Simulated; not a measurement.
# O8P2H4Rb2, a composed functional: a self-consistent calculation at fixed positions

Program: an electronic-structure code (development build), plane waves with its own PAW datasets. The cell matches entry 1530148 of the Crystallography Open Database, at 1.005 times its volume per atom.

## Input

Lengths are in Å, energies in eV and positions fractional. Keys for the starting density, mixing and convergence are left out.

```yaml
crystal:
  lattice:
    - [0.0, 5.344947, 3.627071]
    - [0.0, -5.344947, 3.627071]
    - [5.409054, 0.0, -3.627071]
  atoms:
    - { symbol: O, position: [0.2758, 0.0476, 0.0566] }
    - { symbol: O, position: [0.991, 0.2192, 0.9434] }
    - { symbol: O, position: [0.9692, 0.241, 0.4434] }
    - { symbol: O, position: [0.7976, 0.5258, 0.5566] }
    - { symbol: P, position: [0.0, 0.0, 0.0] }
    - { symbol: P, position: [0.75, 0.25, 0.5] }
    - { symbol: H, position: [0.2784, 0.915, 0.9128] }
    - { symbol: H, position: [0.0022, 0.3656, 0.0872] }
    - { symbol: H, position: [0.1156, 0.2522, 0.5872] }
    - { symbol: H, position: [0.665, 0.5284, 0.4128] }
    - { symbol: Rb, position: [0.5165, 0.5165, 0.0] }
    - { symbol: Rb, position: [0.2665, 0.7665, 0.5] }
    - { symbol: O, position: [0.9748, 0.0312, 0.2292] }
    - { symbol: O, position: [0.802, 0.7456, 0.7708] }
    - { symbol: O, position: [0.4956, 0.052, 0.2708] }
    - { symbol: O, position: [0.7812, 0.2248, 0.7292] }
kpoints:
  mp_grid: { grid: [4, 4, 4], shift: [0.5, 0.5, 0.0] }
magnetization:
  spin_polarized: false
scf:
  occupations: { method: fermi_dirac }
  lower_state_search: "off"
hamiltonian:
  pseudopotentials: { kind: paw }
  xc: { exchange: b88, correlation: lyp }
basis:
  ecutwfc: 420
```

## Result

- Free energy: -12683.5789 eV per cell, -792.7237 eV per atom (its zero depends on the PAW datasets)
- Energy extrapolated to zero smearing: -12683.5535 eV per cell
- Valence electrons: 80
- k-points at the start of the run: 15
- Spin: not polarised

Electrons near each atom are the smooth valence density's integral over a sphere (radii in Å: O 0.95, P 1.39, H 0.66, Rb 1.40). The spheres may overlap, only waves up to 11 Å⁻¹ are summed, and the values aren't ionic charges.

| Atom | Electrons |
|---|---|
| O 1 | 6.02 |
| O 2 | 6.02 |
| O 3 | 6.02 |
| O 4 | 6.02 |
| P 5 | 9.71 |
| P 6 | 9.71 |
| H 7 | 0.85 |
| H 8 | 0.85 |
| H 9 | 0.85 |
| H 10 | 0.85 |
| Rb 11 | 7.46 |
| Rb 12 | 7.46 |
| O 13 | 5.98 |
| O 14 | 5.98 |
| O 15 | 5.98 |
| O 16 | 5.98 |

Long-wave Fourier components of the smooth valence density, as its integral over the cell times exp(-iG·r), in electrons:

| h k l | d, Å | Re | Im |
|---|---|---|---|
| 0 1 0 | 5.249 | 9.63 | -11.2 |
| 0 1 -1 | 5.249 | 11.2 | 9.63 |
| 1 0 0 | 5.249 | 11.2 | 9.63 |
| 1 0 -1 | 5.249 | 9.63 | -11.2 |
| 1 -1 1 | 3.802 | 19.4 | 0.00 |
| 1 -1 -1 | 3.802 | 19.4 | 0.00 |
| 0 1 1 | 3.091 | 3.10 | -13.0 |
| 0 1 -2 | 3.091 | -13.0 | -3.10 |
| 1 0 1 | 3.091 | -13.0 | -3.10 |
| 1 0 -2 | 3.091 | 3.10 | -13.0 |
| 1 -2 0 | 3.067 | -14.9 | -5.25 |
| 1 -2 1 | 3.067 | 5.25 | -14.9 |
| 2 -1 0 | 3.067 | 5.25 | 14.9 |
| 2 -1 -1 | 3.067 | -14.9 | 5.25 |

This state isn't known to be the ground state.
